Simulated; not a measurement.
# Cl7Zn2Cs3, a composed functional: a self-consistent calculation at fixed positions

Program: an electronic-structure code (development build), plane waves with its own PAW datasets. The cell is a known structure type with other elements put in, then strained and with its atoms displaced. It was generated, and needn't be a real material.

## Input

Lengths are in Å, energies in eV and positions fractional. Keys for the starting density, mixing and convergence are left out.

```yaml
crystal:
  lattice:
    - [0.00801, 5.05361, 0.011145]
    - [5.062556, 0.00801, 0.005767]
    - [2.520267, 2.501788, -13.125248]
  atoms:
    - { symbol: Cl, position: [0.515307, 0.492022, 0.998754] }
    - { symbol: Cl, position: [0.577942, 0.09441, 0.79814] }
    - { symbol: Cl, position: [0.099911, 0.622322, 0.802217] }
    - { symbol: Cl, position: [0.386591, 0.894185, 0.196902] }
    - { symbol: Cl, position: [0.884225, 0.384414, 0.207207] }
    - { symbol: Zn, position: [0.428249, 0.403756, 0.188139] }
    - { symbol: Zn, position: [0.609778, 0.590829, 0.799152] }
    - { symbol: Cs, position: [0.177365, 0.211882, 0.61374] }
    - { symbol: Cs, position: [0.813031, 0.825287, 0.37375] }
    - { symbol: Cl, position: [0.29896, 0.302093, 0.389692] }
    - { symbol: Cl, position: [0.67086, 0.667429, 0.610159] }
    - { symbol: Cs, position: [0.999331, 0.990582, 0.001827] }
kpoints:
  mp_grid: { grid: [4, 4, 2], shift: [0.0, 0.5, 0.0] }
magnetization:
  spin_polarized: false
scf:
  occupations: { method: fermi_dirac }
  lower_state_search: "off"
hamiltonian:
  pseudopotentials: { kind: paw }
  xc: { exchange: b88, correlation: lyp }
basis:
  ecutwfc: 420
```

## Result

- Free energy: -31335.2960 eV per cell, -2611.2747 eV per atom (its zero depends on the PAW datasets)
- Energy extrapolated to zero smearing: -31335.2959 eV per cell
- Valence electrons: 100
- k-points at the start of the run: 16
- Spin: not polarised

Electrons near each atom are the smooth valence density's integral over a sphere (radii in Å: Cl 1.28, Zn 1.40, Cs 1.40). The spheres may overlap, only waves up to 11 Å⁻¹ are summed, and the values aren't ionic charges.

| Atom | Electrons |
|---|---|
| Cl 1 | 6.23 |
| Cl 2 | 6.24 |
| Cl 3 | 6.24 |
| Cl 4 | 6.24 |
| Cl 5 | 6.25 |
| Zn 6 | 10.98 |
| Zn 7 | 10.95 |
| Cs 8 | 6.72 |
| Cs 9 | 6.72 |
| Cl 10 | 6.23 |
| Cl 11 | 6.24 |
| Cs 12 | 6.70 |

Long-wave Fourier components of the smooth valence density, as its integral over the cell times exp(-iG·r), in electrons:

| h k l | d, Å | Re | Im |
|---|---|---|---|
| 0 0 1 | 13.134 | 8.69 | -0.26 |
| 0 0 2 | 6.567 | -20.4 | -1.00 |
| 0 1 0 | 4.973 | -16.3 | -0.66 |
| 0 1 1 | 4.969 | -15.0 | -0.63 |
| 1 0 0 | 4.967 | -16.6 | 1.74 |
| 1 0 1 | 4.958 | -14.7 | 0.79 |
| 0 1 -1 | 4.387 | 6.03 | 2.34 |
| 1 0 -1 | 4.385 | 2.92 | 0.84 |
| 0 1 2 | 4.378 | 3.71 | 1.17 |
| 0 0 3 | 4.378 | -11.1 | -1.01 |
| 1 0 2 | 4.369 | 5.68 | 0.42 |
| 1 0 -2 | 3.650 | 16.5 | -4.48 |
| 0 1 -2 | 3.650 | 16.8 | -3.05 |
| 0 1 3 | 3.641 | 16.6 | -0.29 |

This state isn't known to be the ground state.
